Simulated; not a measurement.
# Ag4Na2, r2SCAN: a self-consistent calculation at fixed positions

Program: an electronic-structure code (development build), plane waves with its own PAW datasets. The cell matches entry 1509675 of the Crystallography Open Database, at 1.038 times its volume per atom.

## Input

Lengths are in Å, energies in eV and positions fractional. Keys for the starting density, mixing and convergence are left out.

```yaml
crystal:
  lattice:
    - [0.0, 4.010667, 4.010667]
    - [4.010667, 0.0, 4.010667]
    - [4.010667, 4.010667, 0.0]
  atoms:
    - { symbol: Ag, position: [0.625, 0.625, 0.625] }
    - { symbol: Ag, position: [0.125, 0.625, 0.625] }
    - { symbol: Ag, position: [0.625, 0.625, 0.125] }
    - { symbol: Ag, position: [0.625, 0.125, 0.625] }
    - { symbol: Na, position: [0.0, 0.0, 0.0] }
    - { symbol: Na, position: [0.25, 0.25, 0.25] }
kpoints:
  mp_grid: { grid: [4, 4, 4], shift: [0.0, 0.0, 0.0] }
magnetization:
  spin_polarized: false
scf:
  occupations: { method: fermi_dirac }
  lower_state_search: "off"
hamiltonian:
  pseudopotentials: { kind: paw }
  xc: r2scan
basis:
  ecutwfc: 500
```

## Result

- Free energy: -33393.4638 eV per cell, -5565.5773 eV per atom (its zero depends on the PAW datasets)
- Energy extrapolated to zero smearing: -33393.4210 eV per cell
- Valence electrons: 94
- k-points at the start of the run: 8
- Spin: not polarised

Electrons near each atom are the smooth valence density's integral over a sphere (radii in Å: Ag 1.40, Na 1.40). The spheres may overlap, only waves up to 11 Å⁻¹ are summed, and the values aren't ionic charges.

| Atom | Electrons |
|---|---|
| Ag 1 | 18.08 |
| Ag 2 | 18.08 |
| Ag 3 | 18.08 |
| Ag 4 | 18.08 |
| Na 5 | 8.25 |
| Na 6 | 8.25 |

Long-wave Fourier components of the smooth valence density, as its integral over the cell times exp(-iG·r), in electrons:

| h k l | d, Å | Re | Im |
|---|---|---|---|
| 0 0 1 | 4.631 | -14.8 | 14.8 |
| 0 1 0 | 4.631 | -14.8 | 14.8 |
| 1 0 0 | 4.631 | -14.8 | 14.8 |
| 1 1 1 | 4.631 | -14.8 | -14.8 |
| 0 1 -1 | 2.836 | 13.0 | 0.00 |
| 1 0 -1 | 2.836 | 13.0 | 0.00 |
| 1 1 2 | 2.836 | 13.0 | 0.00 |
| 1 2 1 | 2.836 | 13.0 | 0.00 |
| 1 -1 0 | 2.836 | 13.0 | 0.00 |
| 2 1 1 | 2.836 | 13.0 | 0.00 |
| 0 1 2 | 2.418 | 20.8 | 20.8 |
| 0 2 1 | 2.418 | 20.8 | 20.8 |
| 1 0 2 | 2.418 | 20.8 | 20.8 |
| 1 1 -1 | 2.418 | 20.8 | -20.8 |

This state isn't known to be the ground state.
